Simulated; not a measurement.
# DyTaBa2O6, r2SCAN: a self-consistent calculation at fixed positions

Program: an electronic-structure code (development build), plane waves with its own PAW datasets. The cell is a known structure type with other elements put in, at an estimated volume. It was generated, and needn't be a real material.

## Input

Lengths are in Å, energies in eV and positions fractional. Keys for the starting density, mixing and convergence are left out.

```yaml
crystal:
  lattice:
    - [0.0, 4.17503378, 4.17503378]
    - [4.17503378, 0.0, 4.17503378]
    - [4.17503378, 4.17503378, 0.0]
  atoms:
    - { symbol: Dy, position: [0.0, 0.0, 0.0] }
    - { symbol: Ta, position: [0.5, 0.5, 0.5] }
    - { symbol: Ba, position: [0.25, 0.25, 0.25] }
    - { symbol: Ba, position: [0.75, 0.75, 0.75] }
    - { symbol: O, position: [0.74, 0.26, 0.26] }
    - { symbol: O, position: [0.26, 0.74, 0.26] }
    - { symbol: O, position: [0.26, 0.74, 0.74] }
    - { symbol: O, position: [0.74, 0.26, 0.74] }
    - { symbol: O, position: [0.26, 0.26, 0.74] }
    - { symbol: O, position: [0.74, 0.74, 0.26] }
kpoints:
  mp_grid: { grid: [4, 4, 4], shift: [0.0, 0.0, 0.0] }
magnetization:
  spin_polarized: false
scf:
  occupations: { method: cold, width: 0.0367 }
hamiltonian:
  pseudopotentials: { kind: paw }
  xc: r2scan
basis:
  ecutwfc: 500
```

## Result

- Free energy: -35916.1182 eV per cell, -3591.6118 eV per atom (its zero depends on the PAW datasets)
- Energy extrapolated to zero smearing: -35916.1137 eV per cell
- Valence electrons: 89
- k-points at the start of the run: 36 (the crystal's symmetry wasn't imposed)
- Spin: not polarised

Electrons near each atom are the smooth valence density's integral over a sphere (radii in Å: Dy 1.40, Ta 1.40, Ba 1.40, O 0.95). The spheres may overlap, only waves up to 11 Å⁻¹ are summed, and the values aren't ionic charges.

| Atom | Electrons |
|---|---|
| Dy 1 | 18.28 |
| Ta 2 | 11.79 |
| Ba 3 | 7.36 |
| Ba 4 | 7.36 |
| O 5 | 5.78 |
| O 6 | 5.78 |
| O 7 | 5.78 |
| O 8 | 5.78 |
| O 9 | 5.78 |
| O 10 | 5.78 |

Long-wave Fourier components of the smooth valence density, as its integral over the cell times exp(-iG·r), in electrons:

| h k l | d, Å | Re | Im |
|---|---|---|---|
| 0 0 1 | 4.821 | 4.66 | 0.00 |
| 0 1 0 | 4.821 | 4.66 | 0.00 |
| 1 0 0 | 4.821 | 4.66 | 0.00 |
| 1 1 1 | 4.821 | 4.66 | 0.00 |
| 0 1 1 | 4.175 | 23.6 | 0.00 |
| 1 0 1 | 4.175 | 23.6 | 0.00 |
| 1 1 0 | 4.175 | 23.6 | 0.00 |
| 0 1 -1 | 2.952 | 16.5 | 0.00 |
| 1 0 -1 | 2.952 | 16.5 | 0.00 |
| 1 1 2 | 2.952 | 16.5 | 0.00 |
| 1 2 1 | 2.952 | 16.5 | 0.00 |
| 1 -1 0 | 2.952 | 16.5 | 0.00 |
| 2 1 1 | 2.952 | 16.5 | 0.00 |
| 0 1 2 | 2.518 | 6.34 | 0.00 |

This state isn't known to be the ground state.
